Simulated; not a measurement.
# Si4Br2C4, PBE: a self-consistent calculation at fixed positions

Program: an electronic-structure code (development build), plane waves with its own PAW datasets. The cell is a known structure type with other elements put in, at an estimated volume. It was generated, and needn't be a real material.

## Input

Lengths are in Å, energies in eV and positions fractional. Keys for the starting density, mixing and convergence are left out.

```yaml
crystal:
  lattice:
    - [5.081321, 3.147107, 0.0]
    - [5.081321, -3.147107, 0.0]
    - [0.0, 0.0, -5.55628]
  atoms:
    - { symbol: Si, position: [0.3338, 0.0278, 0.731] }
    - { symbol: Si, position: [0.6662, 0.9722, 0.231] }
    - { symbol: Si, position: [0.9722, 0.6662, 0.731] }
    - { symbol: Si, position: [0.0278, 0.3338, 0.231] }
    - { symbol: Br, position: [0.2125, 0.7875, 0.77] }
    - { symbol: Br, position: [0.7875, 0.2125, 0.27] }
    - { symbol: C, position: [0.3441, 0.0913, 0.376] }
    - { symbol: C, position: [0.6559, 0.9087, 0.876] }
    - { symbol: C, position: [0.9087, 0.6559, 0.376] }
    - { symbol: C, position: [0.0913, 0.3441, 0.876] }
kpoints:
  mp_grid: { grid: [4, 4, 3], shift: [0.5, 0.5, 0.5] }
magnetization:
  spin_polarized: false
scf:
  occupations: { method: methfessel_paxton, width: 0.0649 }
  lower_state_search: "off"
hamiltonian:
  pseudopotentials: { kind: paw }
  xc: pbe
total_charge: 2
basis:
  ecutwfc: 420
```

## Result

- Free energy: -9109.4359 eV per cell, -910.9436 eV per atom (its zero depends on the PAW datasets)
- Energy extrapolated to zero smearing: -9109.4366 eV per cell
- Valence electrons: 44
- k-points at the start of the run: 12
- Spin: not polarised

Electrons near each atom are the smooth valence density's integral over a sphere (radii in Å: Si 1.40, Br 1.40, C 1.06). The spheres may overlap, only waves up to 11 Å⁻¹ are summed, and the values aren't ionic charges.

| Atom | Electrons |
|---|---|
| Si 1 | 4.42 |
| Si 2 | 4.42 |
| Si 3 | 4.42 |
| Si 4 | 4.42 |
| Br 5 | 6.71 |
| Br 6 | 6.71 |
| C 7 | 3.67 |
| C 8 | 3.67 |
| C 9 | 3.67 |
| C 10 | 3.67 |

Long-wave Fourier components of the smooth valence density, as its integral over the cell times exp(-iG·r), in electrons:

| h k l | d, Å | Re | Im |
|---|---|---|---|
| 0 1 0 | 5.351 | 6.72 | 0.00 |
| 1 0 0 | 5.351 | 6.72 | 0.00 |
| 1 1 0 | 5.081 | -8.62 | 0.00 |
| 0 1 1 | 3.854 | -8.76 | -0.54 |
| 0 1 -1 | 3.854 | 8.76 | -0.54 |
| 1 0 1 | 3.854 | 8.76 | 0.54 |
| 1 0 -1 | 3.854 | -8.76 | 0.54 |
| 1 -1 0 | 3.147 | -7.12 | 0.00 |
| 1 2 0 | 2.983 | -4.74 | 0.00 |
| 2 1 0 | 2.983 | -4.74 | 0.00 |
| 0 0 2 | 2.778 | -7.73 | 9.03 |
| 1 -1 1 | 2.738 | -0.87 | 6.15 |
| 1 -1 -1 | 2.738 | 0.87 | 6.15 |
| 0 2 0 | 2.675 | -3.21 | 0.00 |

This state isn't known to be the ground state.
